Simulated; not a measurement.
# ScS2Rb, a composed functional: a self-consistent calculation at fixed positions

Program: an electronic-structure code (development build), plane waves with its own PAW datasets. The cell is a known structure type with other elements put in, at an estimated volume. It was generated, and needn't be a real material.

## Input

Lengths are in Å, energies in eV and positions fractional. Keys for the starting density, mixing and convergence are left out.

```yaml
crystal:
  lattice:
    - [4.001601, 0.0, 0.0]
    - [-2.0008, 3.46549, 0.0]
    - [0.0, -2.310323, 7.554607]
  atoms:
    - { symbol: Sc, position: [0.5, 0.0, 0.5] }
    - { symbol: S, position: [0.2311, 0.4622, 0.6933] }
    - { symbol: S, position: [0.7689, 0.5378, 0.3067] }
    - { symbol: Rb, position: [0.0, 0.0, 0.0] }
kpoints:
  mp_grid: { grid: [5, 5, 3], shift: [0.0, 0.0, 0.0] }
magnetization:
  spin_polarized: false
scf:
  occupations: { method: fermi_dirac, width: 0.0151 }
  lower_state_search: "off"
hamiltonian:
  pseudopotentials: { kind: paw }
  xc: { exchange: r2scan, correlation: pbe }
basis:
  ecutwfc: 500
```

## Result

- Free energy: -7237.9800 eV per cell, -1809.4950 eV per atom (its zero depends on the PAW datasets)
- Energy extrapolated to zero smearing: -7237.9800 eV per cell
- Valence electrons: 32
- k-points at the start of the run: 24
- Spin: not polarised

Electrons near each atom are the smooth valence density's integral over a sphere (radii in Å: Sc 1.40, S 1.32, Rb 1.40). The spheres may overlap, only waves up to 11 Å⁻¹ are summed, and the values aren't ionic charges.

| Atom | Electrons |
|---|---|
| Sc 1 | 9.21 |
| S 2 | 5.37 |
| S 3 | 5.37 |
| Rb 4 | 7.50 |

Long-wave Fourier components of the smooth valence density, as its integral over the cell times exp(-iG·r), in electrons:

| h k l | d, Å | Re | Im |
|---|---|---|---|
| 0 0 1 | 7.555 | -5.81 | 0.00 |
| 0 0 2 | 3.777 | 6.93 | 0.00 |
| 0 1 -1 | 3.426 | -1.14 | 0.00 |
| 1 0 0 | 3.426 | -1.14 | 0.00 |
| 1 -1 0 | 3.426 | -1.14 | 0.00 |
| 0 1 0 | 3.314 | 5.24 | 0.00 |
| 1 0 -1 | 3.314 | 5.24 | 0.00 |
| 1 -1 1 | 3.314 | 5.24 | 0.00 |
| 0 1 -2 | 2.956 | 14.9 | 0.00 |
| 1 0 1 | 2.956 | 14.9 | 0.00 |
| 1 -1 -1 | 2.956 | 14.9 | 0.00 |
| 1 0 -2 | 2.753 | 0.48 | 0.00 |
| 1 -1 2 | 2.753 | 0.48 | 0.00 |
| 0 1 1 | 2.753 | 0.48 | 0.00 |

This state isn't known to be the ground state.
